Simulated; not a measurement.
# Sc2Si2Sm2, PBE: a self-consistent calculation at fixed positions

Program: an electronic-structure code (development build), plane waves with its own PAW datasets. The cell matches entry 1536911 of the Crystallography Open Database, at 1.035 times its volume per atom.

## Input

Lengths are in Å, energies in eV and positions fractional. Keys for the starting density, mixing and convergence are left out.

```yaml
crystal:
  lattice:
    - [0.0, 4.303918, 0.0]
    - [4.303918, 0.0, 0.0]
    - [2.151959, 2.151959, -7.869444]
  atoms:
    - { symbol: Sc, position: [0.5, 0.0, 0.0] }
    - { symbol: Sc, position: [0.0, 0.5, 0.0] }
    - { symbol: Si, position: [0.12, 0.12, 0.76] }
    - { symbol: Si, position: [0.88, 0.88, 0.24] }
    - { symbol: Sm, position: [0.3249, 0.3249, 0.3502] }
    - { symbol: Sm, position: [0.6751, 0.6751, 0.6498] }
kpoints:
  mp_grid: { grid: [4, 4, 3], shift: [0.0, 0.0, 0.0] }
magnetization:
  spin_polarized: false
scf:
  occupations: { method: fermi_dirac }
  lower_state_search: "off"
hamiltonian:
  pseudopotentials: { kind: paw }
  xc: pbe
basis:
  ecutwfc: 420
```

## Result

- Free energy: -22026.8900 eV per cell, -3671.1483 eV per atom (its zero depends on the PAW datasets)
- Energy extrapolated to zero smearing: -22026.0227 eV per cell
- Valence electrons: 62
- k-points at the start of the run: 17
- Spin: not polarised

Electrons near each atom are the smooth valence density's integral over a sphere (radii in Å: Sc 1.40, Si 1.40, Sm 1.40). The spheres may overlap, only waves up to 11 Å⁻¹ are summed, and the values aren't ionic charges.

| Atom | Electrons |
|---|---|
| Sc 1 | 9.59 |
| Sc 2 | 9.59 |
| Si 3 | 3.30 |
| Si 4 | 3.30 |
| Sm 5 | 13.66 |
| Sm 6 | 13.66 |

Long-wave Fourier components of the smooth valence density, as its integral over the cell times exp(-iG·r), in electrons:

| h k l | d, Å | Re | Im |
|---|---|---|---|
| 0 0 1 | 7.869 | 3.51 | 0.00 |
| 0 1 0 | 4.152 | -7.02 | 0.00 |
| 0 1 1 | 4.152 | -7.03 | 0.00 |
| 1 0 0 | 4.152 | -7.02 | 0.00 |
| 1 0 1 | 4.152 | -7.03 | 0.00 |
| 0 0 2 | 3.935 | 4.67 | 0.00 |
| 0 1 2 | 3.328 | 16.8 | 0.00 |
| 0 1 -1 | 3.328 | 16.8 | 0.00 |
| 1 0 2 | 3.328 | 16.8 | 0.00 |
| 1 0 -1 | 3.328 | 16.8 | 0.00 |
| 1 1 1 | 3.043 | 7.15 | 0.00 |
| 1 -1 0 | 3.043 | 7.15 | 0.00 |
| 1 1 0 | 2.838 | -21.5 | 0.00 |
| 1 1 2 | 2.838 | -21.5 | 0.00 |

This state isn't known to be the ground state.
